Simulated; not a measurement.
# In3Ni6Hf3, r2SCAN: a self-consistent calculation at fixed positions

Program: an electronic-structure code (development build), plane waves with its own PAW datasets. The cell is a slab in vacuum. It was generated, and needn't be a real material.

## Input

Lengths are in Å, energies in eV and positions fractional. Keys for the starting density, mixing and convergence are left out.

```yaml
crystal:
  lattice:
    - [4.340711, 0.0, 0.0]
    - [2.192324, 3.599557, 0.0]
    - [0.0, 0.0, 27.06123138]
  atoms:
    - { symbol: In, position: [0.166718, 0.051659, 0.35183897] }
    - { symbol: In, position: [0.461839, 0.484768, 0.48341211] }
    - { symbol: In, position: [0.854357, 0.773164, 0.62104447] }
    - { symbol: Ni, position: [0.485765, 0.404315, 0.37996808] }
    - { symbol: Ni, position: [0.81826, 0.788662, 0.51965344] }
    - { symbol: Ni, position: [0.145961, 0.149494, 0.65634594] }
    - { symbol: Ni, position: [0.721115, 0.785184, 0.31410248] }
    - { symbol: Ni, position: [0.18094, 0.083364, 0.45123872] }
    - { symbol: Ni, position: [0.562584, 0.410709, 0.59339207] }
    - { symbol: Hf, position: [0.840799, 0.761109, 0.42742944] }
    - { symbol: Hf, position: [0.146592, 0.14205, 0.56294205] }
    - { symbol: Hf, position: [0.530135, 0.385664, 0.68589752] }
kpoints:
  mp_grid: { grid: [5, 5, 1], shift: [0.5, 0.5, 0.0] }
magnetization:
  spin_polarized: false
scf:
  occupations: { method: methfessel_paxton, width: 0.0215 }
  lower_state_search: "off"
hamiltonian:
  pseudopotentials: { kind: paw }
  xc: r2scan
efield:
  axis: 3
  dipole_correction: true
  amplitude: -0.083
basis:
  ecutwfc: 500
```

## Result

- Free energy: -99104.0350 eV per cell, -8258.6696 eV per atom (its zero depends on the PAW datasets)
- Energy extrapolated to zero smearing: -99104.0351 eV per cell
- Valence electrons: 225
- k-points at the start of the run: 13
- Spin: not polarised

Electrons near each atom are the smooth valence density's integral over a sphere (radii in Å: In 1.40, Ni 1.38, Hf 1.40). The spheres may overlap, only waves up to 11 Å⁻¹ are summed, and the values aren't ionic charges.

| Atom | Electrons |
|---|---|
| In 1 | 11.78 |
| In 2 | 11.93 |
| In 3 | 12.03 |
| Ni 4 | 17.74 |
| Ni 5 | 17.96 |
| Ni 6 | 18.12 |
| Ni 7 | 17.35 |
| Ni 8 | 18.11 |
| Ni 9 | 18.21 |
| Hf 10 | 24.26 |
| Hf 11 | 24.24 |
| Hf 12 | 23.98 |

Long-wave Fourier components of the smooth valence density, as its integral over the cell times exp(-iG·r), in electrons:

| h k l | d, Å | Re | Im |
|---|---|---|---|
| 0 0 1 | 27.061 | -167 | 12.4 |
| 0 0 2 | 13.531 | 45.8 | -10.6 |
| 0 0 3 | 9.020 | 37.6 | -3.00 |
| 0 0 4 | 6.765 | -38.5 | 13.1 |
| 0 0 5 | 5.412 | 0.25 | -10.3 |
| 0 0 6 | 4.510 | 11.8 | 0.15 |
| 0 0 7 | 3.866 | 14.9 | 4.84 |
| 1 1 0 | 3.727 | -5.57 | -4.31 |
| 1 0 0 | 3.707 | -5.14 | 8.87 |
| 1 1 1 | 3.692 | 11.7 | 27.7 |
| 1 1 -1 | 3.692 | 2.94 | -18.7 |
| 1 0 1 | 3.673 | 7.37 | -8.74 |
| 1 0 -1 | 3.673 | -16.8 | 1.17 |
| 0 1 0 | 3.600 | 3.54 | -10.3 |

This state isn't known to be the ground state.
